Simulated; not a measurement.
# AsBaFe2O5, PBE: a self-consistent calculation at fixed positions

Program: an electronic-structure code (development build), plane waves with its own PAW datasets. The cell is a known structure type with other elements put in, then strained and with its atoms displaced. It was generated, and needn't be a real material.

## Input

Lengths are in Å, energies in eV and positions fractional. Keys for the starting density, mixing and convergence are left out.

```yaml
crystal:
  lattice:
    - [3.767662, -0.050235, -0.003768]
    - [-0.049981, 3.701419, 0.01672]
    - [-0.007246, 0.032321, 7.081246]
  atoms:
    - { symbol: As, position: [0.016658, 0.971242, 0.503706] }
    - { symbol: Ba, position: [0.017375, 0.028796, 0.017586] }
    - { symbol: Fe, position: [0.494544, 0.506997, 0.264697] }
    - { symbol: Fe, position: [0.461785, 0.474575, 0.765276] }
    - { symbol: O, position: [0.483758, 0.501796, 0.98808] }
    - { symbol: O, position: [0.532364, 0.982708, 0.312231] }
    - { symbol: O, position: [0.526368, 0.028571, 0.708494] }
    - { symbol: O, position: [0.035187, 0.528622, 0.270522] }
    - { symbol: O, position: [0.999634, 0.554307, 0.691825] }
kpoints:
  mp_grid: { grid: [5, 5, 3], shift: [0.0, 0.0, 0.5] }
magnetization:
  spin_polarized: false
scf:
  occupations: { method: fermi_dirac, width: 0.048 }
  lower_state_search: "off"
hamiltonian:
  pseudopotentials: { kind: paw }
  xc: pbe
basis:
  ecutwfc: 420
```

## Result

- Free energy: -22599.8858 eV per cell, -2511.0984 eV per atom (its zero depends on the PAW datasets)
- Energy extrapolated to zero smearing: -22599.8519 eV per cell
- Valence electrons: 87
- k-points at the start of the run: 38
- Spin: not polarised

Electrons near each atom are the smooth valence density's integral over a sphere (radii in Å: As 1.40, Ba 1.40, Fe 1.40, O 0.95). The spheres may overlap, only waves up to 11 Å⁻¹ are summed, and the values aren't ionic charges.

| Atom | Electrons |
|---|---|
| As 1 | 13.72 |
| Ba 2 | 7.60 |
| Fe 3 | 17.11 |
| Fe 4 | 17.90 |
| O 5 | 5.93 |
| O 6 | 5.71 |
| O 7 | 5.71 |
| O 8 | 5.76 |
| O 9 | 5.68 |

Long-wave Fourier components of the smooth valence density, as its integral over the cell times exp(-iG·r), in electrons:

| h k l | d, Å | Re | Im |
|---|---|---|---|
| 0 0 1 | 7.081 | -6.33 | -0.28 |
| 1 0 0 | 3.767 | -13.8 | -4.94 |
| 0 1 0 | 3.700 | -14.0 | 1.88 |
| 0 0 2 | 3.541 | -20.2 | 2.87 |
| 1 0 -1 | 3.328 | -11.9 | 0.10 |
| 1 0 1 | 3.323 | -8.86 | -1.11 |
| 0 1 1 | 3.292 | -8.89 | -3.13 |
| 0 1 -1 | 3.267 | -14.8 | -3.60 |
| 1 -1 0 | 2.676 | 20.8 | -0.19 |
| 1 1 0 | 2.605 | 20.1 | 8.92 |
| 1 0 -2 | 2.582 | 26.3 | 8.72 |
| 1 0 2 | 2.577 | 27.3 | -6.94 |
| 0 1 2 | 2.570 | 27.9 | -2.08 |
| 0 1 -2 | 2.547 | 27.2 | 3.97 |

This state isn't known to be the ground state.
